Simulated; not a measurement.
# OsO, r2SCAN with spin-orbit coupling: a self-consistent calculation at fixed positions

Program: an electronic-structure code (development build), plane waves with its own PAW datasets. The cell is a known structure type with other elements put in, then strained and with its atoms displaced. It was generated, and needn't be a real material.

## Input

Lengths are in Å, energies in eV and positions fractional. Keys for the starting density, mixing and convergence are left out.

```yaml
crystal:
  lattice:
    - [2.598317, 0.002733, -0.020146]
    - [0.002733, 2.552888, 0.024588]
    - [-0.020146, 0.024588, 2.630383]
  atoms:
    - { symbol: Os, position: [0.97375, 0.904454, 0.959129], spin: 2, spin_axis: [-0.00766, 0.00935, 0.99993] }
    - { symbol: O, position: [0.490424, 0.478708, 0.427382] }
kpoints:
  mp_grid: { grid: [7, 7, 7], shift: [0.5, 0.0, 0.5] }
magnetization:
  noncollinear: true
  spin_orbit: true
scf:
  occupations: { method: fermi_dirac, width: 0.0944 }
hamiltonian:
  pseudopotentials: { kind: paw_fr }
  xc: r2scan
basis:
  ecutwfc: 500
```

## Result

- Free energy: -11935.6711 eV per cell, -5967.8356 eV per atom (its zero depends on the PAW datasets)
- Energy extrapolated to zero smearing: -11935.6523 eV per cell
- Valence electrons: 22
- k-points at the start of the run: 343
- Spin: spinor wavefunctions, with every site's spin moment under 0.01 μB

Electrons near each atom are the smooth valence density's integral over a sphere (radii in Å: Os 1.40, O 0.95). The spheres may overlap, only waves up to 11 Å⁻¹ are summed, and the values aren't ionic charges.

| Atom | Electrons |
|---|---|
| Os 1 | 15.58 |
| O 2 | 5.81 |

Long-wave Fourier components of the smooth valence density, as its integral over the cell times exp(-iG·r), in electrons:

| h k l | d, Å | Re | Im |
|---|---|---|---|
| 0 0 1 | 2.630 | 4.09 | 0.28 |
| 1 0 0 | 2.598 | 3.76 | 1.03 |
| 0 1 0 | 2.553 | 2.43 | 3.73 |
| 1 0 -1 | 1.863 | 6.97 | -1.44 |
| 0 1 1 | 1.849 | 5.09 | 4.81 |
| 1 0 1 | 1.834 | 6.30 | 3.09 |
| 1 1 0 | 1.823 | 5.64 | 3.51 |
| 1 -1 0 | 1.819 | 6.45 | -2.00 |
| 0 1 -1 | 1.815 | 6.49 | 0.66 |
| 1 -1 -1 | 1.513 | 0.38 | -0.72 |
| 1 1 1 | 1.500 | -0.15 | 1.07 |
| 1 1 -1 | 1.496 | 0.43 | 1.74 |
| 1 -1 1 | 1.479 | 0.75 | -1.12 |
| 0 0 2 | 1.315 | 2.27 | 1.86 |

This state isn't known to be the ground state.
